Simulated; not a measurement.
# Ba2Br8La2, PBEsol: a self-consistent calculation at fixed positions

Program: an electronic-structure code (development build), plane waves with its own PAW datasets. The cell is a known structure type with other elements put in, then strained and with its atoms displaced. It was generated, and needn't be a real material.

## Input

Lengths are in Å, energies in eV and positions fractional. Keys for the starting density, mixing and convergence are left out.

```yaml
crystal:
  lattice:
    - [-1.706915, 0.1024, 8.193303]
    - [6.867679, 0.03606, 0.050684]
    - [2.616957, 6.982658, 4.217831]
  atoms:
    - { symbol: Ba, position: [0.375601, 0.607449, 0.25635] }
    - { symbol: Ba, position: [0.616622, 0.347711, 0.737019] }
    - { symbol: Br, position: [0.322399, 0.634835, 0.877274] }
    - { symbol: Br, position: [0.761141, 0.996382, 0.884334] }
    - { symbol: Br, position: [0.64059, 0.331862, 0.14274] }
    - { symbol: Br, position: [0.229657, 0.987286, 0.128155] }
    - { symbol: Br, position: [0.956716, 0.385298, 0.357766] }
    - { symbol: Br, position: [0.68359, 0.750324, 0.345439] }
    - { symbol: Br, position: [0.037891, 0.637748, 0.65639] }
    - { symbol: Br, position: [0.312007, 0.226343, 0.631799] }
    - { symbol: La, position: [0.980122, 0.74459, 0.007744] }
    - { symbol: La, position: [0.010214, 0.252147, 0.000997] }
kpoints:
  mp_grid: { grid: [3, 3, 3], shift: [0.5, 0.0, 0.0] }
magnetization:
  spin_polarized: false
scf:
  occupations: { method: fermi_dirac, width: 0.0461 }
  lower_state_search: "off"
hamiltonian:
  pseudopotentials: { kind: paw }
  xc: pbesol
basis:
  ecutwfc: 420
```

## Result

- Free energy: -45963.3492 eV per cell, -3830.2791 eV per atom (its zero depends on the PAW datasets)
- Energy extrapolated to zero smearing: -45963.3491 eV per cell
- Valence electrons: 98
- k-points at the start of the run: 14
- Spin: not polarised

Electrons near each atom are the smooth valence density's integral over a sphere (radii in Å: Ba 1.40, Br 1.40, La 1.40). The spheres may overlap, only waves up to 11 Å⁻¹ are summed, and the values aren't ionic charges.

| Atom | Electrons |
|---|---|
| Ba 1 | 7.36 |
| Ba 2 | 7.35 |
| Br 3 | 6.16 |
| Br 4 | 6.15 |
| Br 5 | 6.12 |
| Br 6 | 6.13 |
| Br 7 | 6.13 |
| Br 8 | 6.15 |
| Br 9 | 6.09 |
| Br 10 | 6.11 |
| La 11 | 8.30 |
| La 12 | 8.28 |

Long-wave Fourier components of the smooth valence density, as its integral over the cell times exp(-iG·r), in electrons:

| h k l | d, Å | Re | Im |
|---|---|---|---|
| 1 0 1 | 7.141 | 10.5 | 1.01 |
| 1 0 0 | 6.971 | 7.93 | -0.34 |
| 0 0 1 | 6.911 | 18.7 | -1.56 |
| 0 1 1 | 6.091 | 14.6 | 2.86 |
| 0 1 0 | 6.016 | -12.5 | -0.84 |
| 1 -1 0 | 5.794 | -1.98 | -1.53 |
| 1 1 1 | 4.765 | -3.21 | 1.39 |
| 1 -1 1 | 4.453 | 4.02 | 0.07 |
| 1 -1 -1 | 4.428 | -6.65 | 3.29 |
| 2 0 1 | 4.102 | 4.53 | -0.57 |
| 1 0 2 | 4.065 | 8.23 | -0.16 |
| 1 1 2 | 3.973 | -7.73 | -2.39 |
| 1 0 -1 | 3.971 | 6.82 | -0.55 |
| 1 1 0 | 3.874 | 5.55 | 3.05 |

This state isn't known to be the ground state.
